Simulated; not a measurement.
# CuCd2P2O8, a composed functional: a self-consistent calculation at fixed positions

Program: an electronic-structure code (development build), plane waves with its own PAW datasets. The cell is strained, with displaced atoms. It was generated, and needn't be a real material.

## Input

Lengths are in Å, energies in eV and positions fractional. Keys for the starting density, mixing and convergence are left out.

```yaml
crystal:
  lattice:
    - [4.91795, 0.010261, 0.01059]
    - [1.974473, 5.406975, 0.030565]
    - [0.459073, 1.871897, 6.735555]
  atoms:
    - { symbol: Cu, position: [0.997577, 0.996639, 0.994173] }
    - { symbol: Cd, position: [0.297062, 0.278625, 0.3093] }
    - { symbol: Cd, position: [0.707951, 0.718574, 0.691164] }
    - { symbol: P, position: [0.371665, 0.326281, 0.783704] }
    - { symbol: P, position: [0.630882, 0.680624, 0.212254] }
    - { symbol: O, position: [0.790489, 0.398951, 0.316956] }
    - { symbol: O, position: [0.20463, 0.612296, 0.672137] }
    - { symbol: O, position: [0.31826, 0.68699, 0.158553] }
    - { symbol: O, position: [0.690708, 0.308438, 0.83489] }
    - { symbol: O, position: [0.230011, 0.226598, 0.994808] }
    - { symbol: O, position: [0.77392, 0.768896, 0.010222] }
    - { symbol: O, position: [0.386535, 0.132998, 0.648908] }
    - { symbol: O, position: [0.628038, 0.864684, 0.345427] }
kpoints:
  mp_grid: { grid: [4, 4, 3], shift: [0.0, 0.0, 0.0] }
magnetization:
  spin_polarized: false
scf:
  occupations: { method: gaussian, width: 0.038 }
  lower_state_search: "off"
hamiltonian:
  pseudopotentials: { kind: paw }
  xc: { exchange: r2scan, correlation: pbe }
basis:
  ecutwfc: 500
```

## Result

- Free energy: -29237.0363 eV per cell, -2249.0028 eV per atom (its zero depends on the PAW datasets)
- Energy extrapolated to zero smearing: -29237.0310 eV per cell
- Valence electrons: 117
- k-points at the start of the run: 26
- Spin: not polarised

Electrons near each atom are the smooth valence density's integral over a sphere (radii in Å: Cu 1.40, Cd 1.40, P 1.39, O 0.95). The spheres may overlap, only waves up to 11 Å⁻¹ are summed, and the values aren't ionic charges.

| Atom | Electrons |
|---|---|
| Cu 1 | 18.60 |
| Cd 2 | 18.47 |
| Cd 3 | 18.47 |
| P 4 | 8.50 |
| P 5 | 9.15 |
| O 6 | 5.90 |
| O 7 | 5.86 |
| O 8 | 5.87 |
| O 9 | 5.87 |
| O 10 | 5.83 |
| O 11 | 5.91 |
| O 12 | 5.83 |
| O 13 | 5.86 |

Long-wave Fourier components of the smooth valence density, as the integral over the cell of the density times exp(-iG·r), in electrons:

| h k l | d, Å | Re | Im |
|---|---|---|---|
| 0 0 1 | 6.725 | 12.1 | 0.30 |
| 0 1 0 | 5.199 | 3.77 | 0.69 |
| 0 1 1 | 4.793 | 1.61 | 1.03 |
| 1 0 0 | 4.614 | -4.10 | 0.96 |
| 1 1 0 | 4.241 | -20.1 | 0.98 |
| 1 1 1 | 3.949 | 24.6 | 0.96 |
| 1 0 -1 | 3.861 | 37.6 | -0.70 |
| 1 0 1 | 3.751 | 3.48 | 1.36 |
| 0 1 -1 | 3.659 | 30.9 | -0.24 |
| 0 0 2 | 3.363 | -13.2 | 0.09 |
| 1 1 -1 | 3.309 | 23.5 | -1.14 |
| 0 1 2 | 3.257 | 52.2 | 1.96 |
| 1 -1 0 | 2.983 | 39.3 | -1.06 |
| 1 -1 -1 | 2.925 | 7.48 | 0.67 |

This state isn't known to be the ground state.
